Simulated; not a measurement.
# Br2Cu3S2O2, BLYP: a self-consistent calculation at fixed positions

Program: an electronic-structure code (development build), plane waves with its own PAW datasets. The cell is a known structure type with other elements put in, at an estimated volume. It was generated, and needn't be a real material.

## Input

Lengths are in Å, energies in eV and positions fractional. Keys for the starting density, mixing and convergence are left out.

```yaml
crystal:
  lattice:
    - [0.0, 3.955548, 0.0]
    - [3.955548, 0.0, 0.0]
    - [1.977774, 1.977774, -9.191352]
  atoms:
    - { symbol: Br, position: [0.5921, 0.5921, 0.8158] }
    - { symbol: Br, position: [0.4079, 0.4079, 0.1842] }
    - { symbol: Cu, position: [0.0, 0.0, 0.0] }
    - { symbol: S, position: [0.171, 0.171, 0.658] }
    - { symbol: S, position: [0.829, 0.829, 0.342] }
    - { symbol: Cu, position: [0.25, 0.75, 0.5] }
    - { symbol: Cu, position: [0.75, 0.25, 0.5] }
    - { symbol: O, position: [0.0, 0.5, 0.0] }
    - { symbol: O, position: [0.5, 0.0, 0.0] }
kpoints:
  mp_grid: { grid: [5, 5, 2], shift: [0.5, 0.5, 0.5] }
magnetization:
  spin_polarized: false
scf:
  occupations: { method: fermi_dirac }
  lower_state_search: "off"
hamiltonian:
  pseudopotentials: { kind: paw }
  xc: blyp
basis:
  ecutwfc: 420
```

## Result

- Free energy: -28436.3758 eV per cell, -3159.5973 eV per atom (its zero depends on the PAW datasets)
- Energy extrapolated to zero smearing: -28436.2388 eV per cell
- Valence electrons: 95
- k-points at the start of the run: 15
- Spin: not polarised

Electrons near each atom are the smooth valence density's integral over a sphere (radii in Å: Br 1.40, Cu 1.40, S 1.32, O 0.95). The spheres may overlap, only waves up to 11 Å⁻¹ are summed, and the values aren't ionic charges.

| Atom | Electrons |
|---|---|
| Br 1 | 5.84 |
| Br 2 | 5.84 |
| Cu 3 | 18.77 |
| S 4 | 5.22 |
| S 5 | 5.22 |
| Cu 6 | 18.41 |
| Cu 7 | 18.41 |
| O 8 | 5.47 |
| O 9 | 5.47 |

Long-wave Fourier components of the smooth valence density, as its integral over the cell times exp(-iG·r), in electrons:

| h k l | d, Å | Re | Im |
|---|---|---|---|
| 0 0 1 | 9.191 | -7.61 | 0.00 |
| 0 0 2 | 4.596 | 50.8 | 0.00 |
| 0 1 0 | 3.867 | 12.6 | 0.00 |
| 0 1 1 | 3.867 | 12.6 | 0.00 |
| 1 0 0 | 3.867 | 12.6 | 0.00 |
| 1 0 1 | 3.867 | 12.6 | 0.00 |
| 0 1 2 | 3.323 | 10.1 | 0.00 |
| 0 1 -1 | 3.323 | 10.1 | 0.00 |
| 1 0 2 | 3.323 | 10.1 | 0.00 |
| 1 0 -1 | 3.323 | 10.1 | 0.00 |
| 0 0 3 | 3.064 | -6.13 | 0.00 |
| 1 1 1 | 2.797 | -13.1 | 0.00 |
| 1 -1 0 | 2.797 | -13.1 | 0.00 |
| 0 1 3 | 2.693 | 20.7 | 0.00 |

This state isn't known to be the ground state.
